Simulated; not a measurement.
# Rh4Ce4Ge4, PBE: a self-consistent calculation at fixed positions

Program: an electronic-structure code (development build), plane waves with its own PAW datasets. The cell matches entry 4002629 of the Crystallography Open Database, at 1.022 times its volume per atom.

## Input

Lengths are in Å, energies in eV and positions fractional. Keys for the starting density, mixing and convergence are left out.

```yaml
crystal:
  lattice:
    - [7.483968, 0.0, 0.0]
    - [0.0, 4.500052, 0.0]
    - [0.0, 0.0, 7.173689]
  atoms:
    - { symbol: Rh, position: [0.63935, 0.25, 0.42977] }
    - { symbol: Rh, position: [0.86065, 0.75, 0.92977] }
    - { symbol: Rh, position: [0.13935, 0.25, 0.07023] }
    - { symbol: Rh, position: [0.36065, 0.75, 0.57023] }
    - { symbol: Ce, position: [0.98464, 0.25, 0.6748] }
    - { symbol: Ce, position: [0.51536, 0.75, 0.1748] }
    - { symbol: Ce, position: [0.48464, 0.25, 0.8252] }
    - { symbol: Ce, position: [0.01536, 0.75, 0.3252] }
    - { symbol: Ge, position: [0.30369, 0.25, 0.39051] }
    - { symbol: Ge, position: [0.19631, 0.75, 0.89051] }
    - { symbol: Ge, position: [0.80369, 0.25, 0.10949] }
    - { symbol: Ge, position: [0.69631, 0.75, 0.60949] }
kpoints:
  mp_grid: { grid: [3, 4, 3], shift: [0.0, 0.0, 0.0] }
magnetization:
  spin_polarized: false
scf:
  occupations: { method: fermi_dirac }
  lower_state_search: "off"
hamiltonian:
  pseudopotentials: { kind: paw }
  xc: pbe
basis:
  ecutwfc: 420
```

## Result

- Free energy: -69104.5602 eV per cell, -5758.7133 eV per atom (its zero depends on the PAW datasets)
- Energy extrapolated to zero smearing: -69104.1759 eV per cell
- Valence electrons: 172
- k-points at the start of the run: 12
- Spin: not polarised

Electrons near each atom are the smooth valence density's integral over a sphere (radii in Å: Rh 1.40, Ce 1.40, Ge 1.40). The spheres may overlap, only waves up to 11 Å⁻¹ are summed, and the values aren't ionic charges.

| Atom | Electrons |
|---|---|
| Rh 1 | 16.32 |
| Rh 2 | 16.32 |
| Rh 3 | 16.32 |
| Rh 4 | 16.32 |
| Ce 5 | 9.43 |
| Ce 6 | 9.43 |
| Ce 7 | 9.43 |
| Ce 8 | 9.43 |
| Ge 9 | 13.14 |
| Ge 10 | 13.14 |
| Ge 11 | 13.14 |
| Ge 12 | 13.14 |

Long-wave Fourier components of the smooth valence density, as its integral over the cell times exp(-iG·r), in electrons:

| h k l | d, Å | Re | Im |
|---|---|---|---|
| 1 0 1 | 5.179 | 30.6 | 0.00 |
| 1 0 -1 | 5.179 | 30.6 | 0.00 |
| 0 1 1 | 3.812 | -26.7 | 0.00 |
| 0 1 -1 | 3.812 | 26.7 | 0.00 |
| 2 0 0 | 3.742 | -18.4 | 0.00 |
| 0 0 2 | 3.587 | 25.2 | 0.00 |
| 1 1 1 | 3.397 | -3.60 | 0.00 |
| 1 1 -1 | 3.397 | -3.60 | 0.00 |
| 1 -1 1 | 3.397 | 3.60 | 0.00 |
| 1 -1 -1 | 3.397 | 3.60 | 0.00 |
| 2 0 1 | 3.318 | -6.98 | 0.00 |
| 2 0 -1 | 3.318 | 6.98 | 0.00 |
| 1 0 2 | 3.235 | 12.0 | 0.00 |
| 1 0 -2 | 3.235 | -12.0 | 0.00 |

This state isn't known to be the ground state.
